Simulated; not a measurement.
# Br4Ru2, revPBE0: a self-consistent calculation at fixed positions

Program: an electronic-structure code (development build), plane waves with its own PAW datasets. The cell is a known structure type with other elements put in, at an estimated volume. It was generated, and needn't be a real material.

## Input

Lengths are in Å, energies in eV and positions fractional. Keys for the starting density, mixing and convergence are left out.

```yaml
crystal:
  lattice:
    - [0.0, 0.0, 5.60313654]
    - [5.59385223, 0.0, 0.0]
    - [2.79692611, 5.25311491, -2.80156877]
  atoms:
    - { symbol: Br, position: [0.11811, 0.1032, 0.23622], spin: 0.0 }
    - { symbol: Br, position: [0.88189, 0.8968, 0.76378], spin: 0.0 }
    - { symbol: Br, position: [0.38189, 0.33942, 0.76378], spin: 0.0 }
    - { symbol: Br, position: [0.61811, 0.66058, 0.23622], spin: 0.0 }
    - { symbol: Ru, position: [0.25, 0.0, 0.0], spin: 2.0 }
    - { symbol: Ru, position: [0.75, 0.0, 0.0], spin: -2.0 }
kpoints:
  mp_grid: { grid: [4, 4, 4], shift: [0, 0, 0] }
magnetization:
  spin_polarized: true
scf:
  occupations: { method: fermi_dirac }
hamiltonian:
  pseudopotentials: { kind: paw }
  xc: revpbe0
basis:
  ecutwfc: 420
```

## Result

- Free energy: -22918.5213 eV per cell, -3819.7535 eV per atom (its zero depends on the PAW datasets)
- Energy extrapolated to zero smearing: -22918.5213 eV per cell
- Valence electrons: 60
- k-points at the start of the run: 18
- Spin: collinear
- Total spin moment of the cell: about 0.0 μB

Electrons near each atom are the smooth valence density's integral over a sphere (radii in Å: Br 1.40, Ru 1.40). The spheres may overlap, only waves up to 11 Å⁻¹ are summed, and the values aren't ionic charges. The spin moments are the program's own, from other spheres that don't overlap.

| Atom | Electrons | Spin moment, μB |
|---|---|---|
| Br 1 | 6.53 | 0.00 |
| Br 2 | 6.53 | 0.00 |
| Br 3 | 6.53 | 0.00 |
| Br 4 | 6.53 | 0.00 |
| Ru 5 | 15.82 | -0.98 |
| Ru 6 | 15.82 | 0.98 |

Long-wave Fourier components of the smooth valence density, as its integral over the cell times exp(-iG·r), in electrons:

| h k l | d, Å | Re | Im |
|---|---|---|---|
| 0 0 1 | 5.253 | 28.5 | 0.00 |
| 0 1 0 | 4.938 | 28.6 | 0.00 |
| 0 1 1 | 4.938 | 28.6 | 0.00 |
| 1 1 -1 | 3.162 | 12.1 | 0.00 |
| 1 -1 -2 | 3.162 | -12.1 | 0.00 |
| 1 1 1 | 3.162 | -12.1 | 0.00 |
| 1 -1 0 | 3.162 | 12.1 | 0.00 |
| 0 1 2 | 2.968 | 17.7 | 0.00 |
| 0 1 -1 | 2.968 | 17.7 | 0.00 |
| 2 0 -1 | 2.802 | -8.32 | 0.00 |
| 0 2 1 | 2.797 | 9.01 | 0.00 |
| 0 0 2 | 2.627 | 8.67 | 0.00 |
| 2 0 0 | 2.472 | -15.3 | 0.00 |
| 2 0 -2 | 2.472 | -15.3 | 0.00 |

This state isn't known to be the ground state.
